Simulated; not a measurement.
# Cu4S8Y4, r2SCAN: a self-consistent calculation at fixed positions

Program: an electronic-structure code (development build), plane waves with its own PAW datasets. The cell matches entry 1526830 of the Crystallography Open Database, at 1.048 times its volume per atom.

## Input

Lengths are in Å, energies in eV and positions fractional. Keys for the starting density, mixing and convergence are left out.

```yaml
crystal:
  lattice:
    - [13.665627, 0.0, 0.0]
    - [0.0, 4.044124, 0.0]
    - [0.0, 0.0, 6.390227]
  atoms:
    - { symbol: Cu, position: [0.4465, 0.25, 0.3919] }
    - { symbol: Cu, position: [0.0535, 0.75, 0.8919] }
    - { symbol: Cu, position: [0.9465, 0.25, 0.1081] }
    - { symbol: Cu, position: [0.5535, 0.75, 0.6081] }
    - { symbol: S, position: [0.4623, 0.25, 0.7597] }
    - { symbol: S, position: [0.0377, 0.75, 0.2597] }
    - { symbol: S, position: [0.9623, 0.25, 0.7403] }
    - { symbol: S, position: [0.5377, 0.75, 0.2403] }
    - { symbol: "Y", position: [0.13488, 0.25, 0.4925] }
    - { symbol: "Y", position: [0.36512, 0.75, 0.9925] }
    - { symbol: "Y", position: [0.63488, 0.25, 0.0075] }
    - { symbol: "Y", position: [0.86512, 0.75, 0.5075] }
    - { symbol: S, position: [0.2934, 0.25, 0.231] }
    - { symbol: S, position: [0.2066, 0.75, 0.731] }
    - { symbol: S, position: [0.7934, 0.25, 0.269] }
    - { symbol: S, position: [0.7066, 0.75, 0.769] }
kpoints:
  mp_grid: { grid: [2, 5, 3], shift: [0.0, 0.5, 0.5] }
magnetization:
  spin_polarized: false
scf:
  occupations: { method: fermi_dirac }
  lower_state_search: "off"
hamiltonian:
  pseudopotentials: { kind: paw }
  xc: r2scan
basis:
  ecutwfc: 500
```

## Result

- Free energy: -49235.7192 eV per cell, -3077.2325 eV per atom (its zero depends on the PAW datasets)
- Energy extrapolated to zero smearing: -49235.7192 eV per cell
- Valence electrons: 168
- k-points at the start of the run: 12
- Spin: not polarised

Electrons near each atom are the smooth valence density's integral over a sphere (radii in Å: Cu 1.40, S 1.32, Y 1.40). The spheres may overlap, only waves up to 11 Å⁻¹ are summed, and the values aren't ionic charges.

| Atom | Electrons |
|---|---|
| Cu 1 | 18.45 |
| Cu 2 | 18.45 |
| Cu 3 | 18.45 |
| Cu 4 | 18.45 |
| S 5 | 5.45 |
| S 6 | 5.45 |
| S 7 | 5.45 |
| S 8 | 5.45 |
| Y 9 | 8.75 |
| Y 10 | 8.75 |
| Y 11 | 8.75 |
| Y 12 | 8.75 |
| S 13 | 5.45 |
| S 14 | 5.45 |
| S 15 | 5.45 |
| S 16 | 5.45 |

Long-wave Fourier components of the smooth valence density, as its integral over the cell times exp(-iG·r), in electrons:

| h k l | d, Å | Re | Im |
|---|---|---|---|
| 2 0 0 | 6.833 | 52.0 | 0.00 |
| 1 0 1 | 5.789 | 27.2 | 0.00 |
| 1 0 -1 | 5.789 | 27.2 | 0.00 |
| 2 0 1 | 4.667 | 26.1 | 0.00 |
| 2 0 -1 | 4.667 | -26.1 | 0.00 |
| 3 0 1 | 3.709 | 47.7 | 0.00 |
| 3 0 -1 | 3.709 | 47.7 | 0.00 |
| 2 1 0 | 3.480 | 27.6 | 0.00 |
| 2 -1 0 | 3.480 | -27.6 | 0.00 |
| 0 1 1 | 3.417 | -39.6 | 0.00 |
| 0 1 -1 | 3.417 | 39.6 | 0.00 |
| 4 0 0 | 3.416 | 4.29 | 0.00 |
| 1 1 1 | 3.315 | 31.1 | 0.00 |
| 1 1 -1 | 3.315 | 31.1 | 0.00 |

This state isn't known to be the ground state.
